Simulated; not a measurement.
# Si4Er4Al2, PBE: a self-consistent calculation at fixed positions

Program: an electronic-structure code (development build), plane waves with its own PAW datasets. The cell is disordered. It was generated, and needn't be a real material.

## Input

Lengths are in Å, energies in eV and positions fractional. Keys for the starting density, mixing and convergence are left out.

```yaml
crystal:
  lattice:
    - [5.899309, 1.331915, 0.247704]
    - [1.072057, 6.775295, 0.017371]
    - [1.173785, -1.2965, 5.191988]
  atoms:
    - { symbol: Si, position: [0.354504, 0.525332, 0.072496] }
    - { symbol: Si, position: [0.43455, 0.223352, 0.244725] }
    - { symbol: Si, position: [0.368749, 0.25063, 0.748017] }
    - { symbol: Si, position: [0.082781, 0.295612, 0.117771] }
    - { symbol: Er, position: [0.922609, 0.348254, 0.639558] }
    - { symbol: Er, position: [0.49199, 0.832808, 0.923657] }
    - { symbol: Er, position: [0.820501, 0.739438, 0.344567] }
    - { symbol: Er, position: [0.92581, 0.986627, 0.92946] }
    - { symbol: Al, position: [0.455274, 0.509341, 0.539951] }
    - { symbol: Al, position: [0.182161, 0.892524, 0.407286] }
kpoints:
  mp_grid: { grid: [4, 3, 4], shift: [0.5, 0.0, 0.0] }
magnetization:
  spin_polarized: false
scf:
  occupations: { method: fermi_dirac }
  lower_state_search: "off"
hamiltonian:
  pseudopotentials: { kind: paw }
  xc: pbe
basis:
  ecutwfc: 420
```

## Result

- Free energy: -51961.8312 eV per cell, -5196.1831 eV per atom (its zero depends on the PAW datasets)
- Energy extrapolated to zero smearing: -51960.8433 eV per cell
- Valence electrons: 110
- k-points at the start of the run: 24
- Spin: not polarised

Electrons near each atom are the smooth valence density's integral over a sphere (radii in Å: Si 1.40, Er 1.40, Al 1.40). The spheres may overlap, only waves up to 11 Å⁻¹ are summed, and the values aren't ionic charges.

| Atom | Electrons |
|---|---|
| Si 1 | 3.65 |
| Si 2 | 3.73 |
| Si 3 | 3.64 |
| Si 4 | 3.77 |
| Er 5 | 20.22 |
| Er 6 | 20.31 |
| Er 7 | 20.14 |
| Er 8 | 20.19 |
| Al 9 | 2.33 |
| Al 10 | 2.26 |

Long-wave Fourier components of the smooth valence density, as its integral over the cell times exp(-iG·r), in electrons:

| h k l | d, Å | Re | Im |
|---|---|---|---|
| 0 1 0 | 6.087 | 12.8 | 15.2 |
| 1 0 0 | 5.374 | 18.1 | 24.6 |
| 1 1 0 | 5.297 | -12.5 | -15.1 |
| 0 0 1 | 5.131 | 12.2 | 12.0 |
| 0 1 -1 | 4.663 | 12.0 | 7.44 |
| 1 0 1 | 4.419 | -12.3 | -5.37 |
| 1 1 1 | 3.748 | 34.7 | 15.5 |
| 1 1 -1 | 3.627 | -5.78 | -11.0 |
| 0 1 1 | 3.451 | 41.7 | 15.7 |
| 1 -1 1 | 3.426 | -12.6 | 0.32 |
| 1 -1 0 | 3.379 | 8.77 | 18.2 |
| 1 2 0 | 3.322 | 5.09 | -5.29 |
| 1 0 -1 | 3.261 | -15.8 | -10.9 |
| 0 2 0 | 3.043 | -13.6 | 27.3 |

This state isn't known to be the ground state.
